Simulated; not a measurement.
# S2CuSc, B3LYP: a self-consistent calculation at fixed positions

Program: an electronic-structure code (development build), plane waves with its own PAW datasets. The cell is strained, with displaced atoms. It was generated, and needn't be a real material.

## Input

Lengths are in Å, energies in eV and positions fractional. Keys for the starting density, mixing and convergence are left out.

```yaml
crystal:
  lattice:
    - [1.871859, 3.23939, 0.028854]
    - [-1.860008, 3.232548, 0.007144]
    - [0.035461, 0.033948, 6.191326]
  atoms:
    - { symbol: S, position: [0.272913, 0.364102, 0.75849] }
    - { symbol: S, position: [0.72906, 0.633751, 0.232583] }
    - { symbol: Cu, position: [0.403329, 0.268887, 0.405968] }
    - { symbol: Sc, position: [0.992387, 0.01659, 0.027181] }
kpoints:
  mp_grid: { grid: [3, 3, 2], shift: [0, 0, 0] }
magnetization:
  spin_polarized: false
scf:
  occupations: { method: fermi_dirac }
hamiltonian:
  pseudopotentials: { kind: paw }
  xc: b3lyp
basis:
  ecutwfc: 420
```

## Result

The hybrid ran on the mesh above. Its free energy and density were then corrected to a 6×6×3 mesh, by adding the change that a BLYP run showed between the two meshes.

- Free energy: -10592.6272 eV per cell, -2648.1568 eV per atom (its zero depends on the PAW datasets)
- Valence electrons: 42
- k-points at the start of the run: 10
- Spin: not polarised

Electrons near each atom are the smooth valence density's integral over a sphere (radii in Å: S 1.32, Cu 1.40, Sc 1.40). The spheres may overlap, only waves up to 11 Å⁻¹ are summed, and the values aren't ionic charges.

| Atom | Electrons |
|---|---|
| S 1 | 5.41 |
| S 2 | 5.66 |
| Cu 3 | 18.70 |
| Sc 4 | 9.58 |

Long-wave Fourier components of the smooth valence density, as the integral over the cell of the density times exp(-iG·r), in electrons:

| h k l | d, Å | Re | Im |
|---|---|---|---|
| 0 0 1 | 6.191 | -4.74 | -11.2 |
| 1 0 0 | 3.238 | -6.56 | -8.24 |
| 1 1 0 | 3.236 | -4.41 | 12.9 |
| 0 1 0 | 3.228 | 0.81 | -15.7 |
| 0 0 2 | 3.095 | 6.07 | 11.2 |
| 1 0 1 | 2.888 | 16.2 | 12.8 |
| 1 1 1 | 2.881 | 14.5 | -8.22 |
| 0 1 -1 | 2.867 | 11.4 | 11.3 |
| 0 1 1 | 2.857 | 2.56 | 11.2 |
| 1 1 -1 | 2.855 | 7.85 | -13.6 |
| 1 0 -1 | 2.851 | 15.2 | 1.71 |
| 1 0 2 | 2.255 | 8.22 | -13.6 |
| 1 1 2 | 2.249 | -6.81 | -3.01 |
| 0 1 -2 | 2.239 | -6.16 | -2.31 |

This state isn't known to be the ground state.
